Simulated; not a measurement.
# P2Se7VCs, PBE: a self-consistent calculation at fixed positions

Program: an electronic-structure code (development build), plane waves with its own PAW datasets. The cell is a known structure type with other elements put in, then strained and with its atoms displaced. It was generated, and needn't be a real material.

## Input

Lengths are in Å, energies in eV and positions fractional. Keys for the starting density, mixing and convergence are left out.

```yaml
crystal:
  lattice:
    - [4.364153, 4.928354, -0.011818]
    - [4.378208, -4.941055, -0.005747]
    - [0.985538, 0.002837, -6.823334]
  atoms:
    - { symbol: P, position: [0.94659, 0.622797, 0.611368] }
    - { symbol: P, position: [0.363613, 0.086758, 0.41714] }
    - { symbol: Se, position: [0.699801, 0.627372, 0.763867] }
    - { symbol: Se, position: [0.37239, 0.319809, 0.222164] }
    - { symbol: Se, position: [0.803543, 0.502515, 0.337382] }
    - { symbol: Se, position: [0.474945, 0.176684, 0.667468] }
    - { symbol: Se, position: [0.204662, 0.602517, 0.743451] }
    - { symbol: Se, position: [0.42109, 0.807416, 0.264759] }
    - { symbol: Se, position: [0.020938, 0.02196, 0.46575] }
    - { symbol: V, position: [0.474699, 0.456043, 0.466216] }
    - { symbol: Cs, position: [0.893925, 0.079297, 0.011359] }
kpoints:
  mp_grid: { grid: [3, 3, 3], shift: [0.5, 0.5, 0.5] }
magnetization:
  spin_polarized: false
scf:
  occupations: { method: fermi_dirac }
  lower_state_search: "off"
hamiltonian:
  pseudopotentials: { kind: paw }
  xc: pbe
basis:
  ecutwfc: 420
```

## Result

- Free energy: -48376.9092 eV per cell, -4397.9008 eV per atom (its zero depends on the PAW datasets)
- Energy extrapolated to zero smearing: -48376.8118 eV per cell
- Valence electrons: 144
- k-points at the start of the run: 14
- Spin: not polarised

Electrons near each atom are the smooth valence density's integral over a sphere (radii in Å: P 1.39, Se 1.40, V 1.40, Cs 1.40). The spheres may overlap, only waves up to 11 Å⁻¹ are summed, and the values aren't ionic charges.

| Atom | Electrons |
|---|---|
| P 1 | 5.78 |
| P 2 | 5.88 |
| Se 3 | 15.52 |
| Se 4 | 15.70 |
| Se 5 | 15.15 |
| Se 6 | 15.42 |
| Se 7 | 15.24 |
| Se 8 | 15.07 |
| Se 9 | 15.08 |
| V 10 | 12.97 |
| Cs 11 | 6.71 |

Long-wave Fourier components of the smooth valence density, as its integral over the cell times exp(-iG·r), in electrons:

| h k l | d, Å | Re | Im |
|---|---|---|---|
| 0 0 1 | 6.821 | -38.5 | -5.14 |
| 0 1 0 | 6.515 | -21.0 | -0.77 |
| 1 0 0 | 6.495 | -23.3 | -7.20 |
| 0 1 1 | 4.989 | -6.48 | -1.76 |
| 1 0 1 | 4.985 | -1.09 | 10.8 |
| 1 -1 0 | 4.935 | 20.1 | -21.4 |
| 0 1 -1 | 4.475 | 12.8 | 11.1 |
| 1 0 -1 | 4.466 | 9.36 | -4.37 |
| 1 1 0 | 4.325 | 4.91 | 0.15 |
| 1 -1 1 | 4.000 | -7.85 | 13.1 |
| 1 -1 -1 | 3.996 | -13.4 | 25.8 |
| 1 1 1 | 3.919 | -29.3 | -3.81 |
| 1 1 -1 | 3.434 | 11.6 | 8.47 |
| 0 0 2 | 3.411 | -33.2 | 7.41 |

This state isn't known to be the ground state.
